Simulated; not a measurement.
# Ir4Th2, PBEsol: a self-consistent calculation at fixed positions

Program: an electronic-structure code (development build), plane waves with its own PAW datasets. The cell is a known structure type with other elements put in, then strained and with its atoms displaced. It was generated, and needn't be a real material.

## Input

Lengths are in Å, energies in eV and positions fractional. Keys for the starting density, mixing and convergence are left out.

```yaml
crystal:
  lattice:
    - [0.173826, 3.922517, 3.929807]
    - [3.875019, 0.253034, 3.850599]
    - [4.1156, 4.08389, 0.012453]
  atoms:
    - { symbol: Ir, position: [0.606859, 0.637865, 0.620654] }
    - { symbol: Ir, position: [0.128688, 0.644642, 0.608729] }
    - { symbol: Ir, position: [0.654318, 0.607906, 0.111625] }
    - { symbol: Ir, position: [0.629684, 0.114635, 0.626584] }
    - { symbol: Th, position: [0.005478, 0.983829, 0.004624] }
    - { symbol: Th, position: [0.251794, 0.239095, 0.255116] }
kpoints:
  mp_grid: { grid: [4, 4, 4], shift: [0.5, 0.0, 0.5] }
magnetization:
  spin_polarized: false
scf:
  occupations: { method: fermi_dirac, width: 0.0522 }
  lower_state_search: "off"
hamiltonian:
  pseudopotentials: { kind: paw }
  xc: pbesol
basis:
  ecutwfc: 420
```

## Result

- Free energy: -73312.4214 eV per cell, -12218.7369 eV per atom (its zero depends on the PAW datasets)
- Energy extrapolated to zero smearing: -73312.3911 eV per cell
- Valence electrons: 92
- k-points at the start of the run: 32
- Spin: not polarised

Electrons near each atom are the smooth valence density's integral over a sphere (radii in Å: Ir 1.40, Th 1.40). The spheres may overlap, only waves up to 11 Å⁻¹ are summed, and the values aren't ionic charges.

| Atom | Electrons |
|---|---|
| Ir 1 | 16.04 |
| Ir 2 | 16.10 |
| Ir 3 | 16.02 |
| Ir 4 | 16.10 |
| Th 5 | 8.65 |
| Th 6 | 8.68 |

Long-wave Fourier components of the smooth valence density, as its integral over the cell times exp(-iG·r), in electrons:

| h k l | d, Å | Re | Im |
|---|---|---|---|
| 1 1 1 | 4.656 | -12.7 | -10.8 |
| 0 0 1 | 4.636 | -12.4 | 11.2 |
| 1 0 0 | 4.387 | -10.9 | 12.0 |
| 0 1 0 | 4.268 | -9.63 | 13.7 |
| 0 1 1 | 3.891 | -3.96 | 0.00 |
| 1 1 0 | 3.883 | 0.81 | -0.04 |
| 1 0 1 | 3.859 | 1.50 | -0.10 |
| 1 1 2 | 2.899 | 7.03 | -1.02 |
| 1 0 -1 | 2.775 | 6.63 | 4.30 |
| 2 1 1 | 2.772 | 6.25 | -2.58 |
| 1 2 1 | 2.723 | 5.74 | -0.37 |
| 0 1 -1 | 2.704 | 5.52 | -3.15 |
| 1 -1 0 | 2.605 | 4.75 | -1.44 |
| 0 1 2 | 2.423 | 11.4 | 14.6 |

This state isn't known to be the ground state.
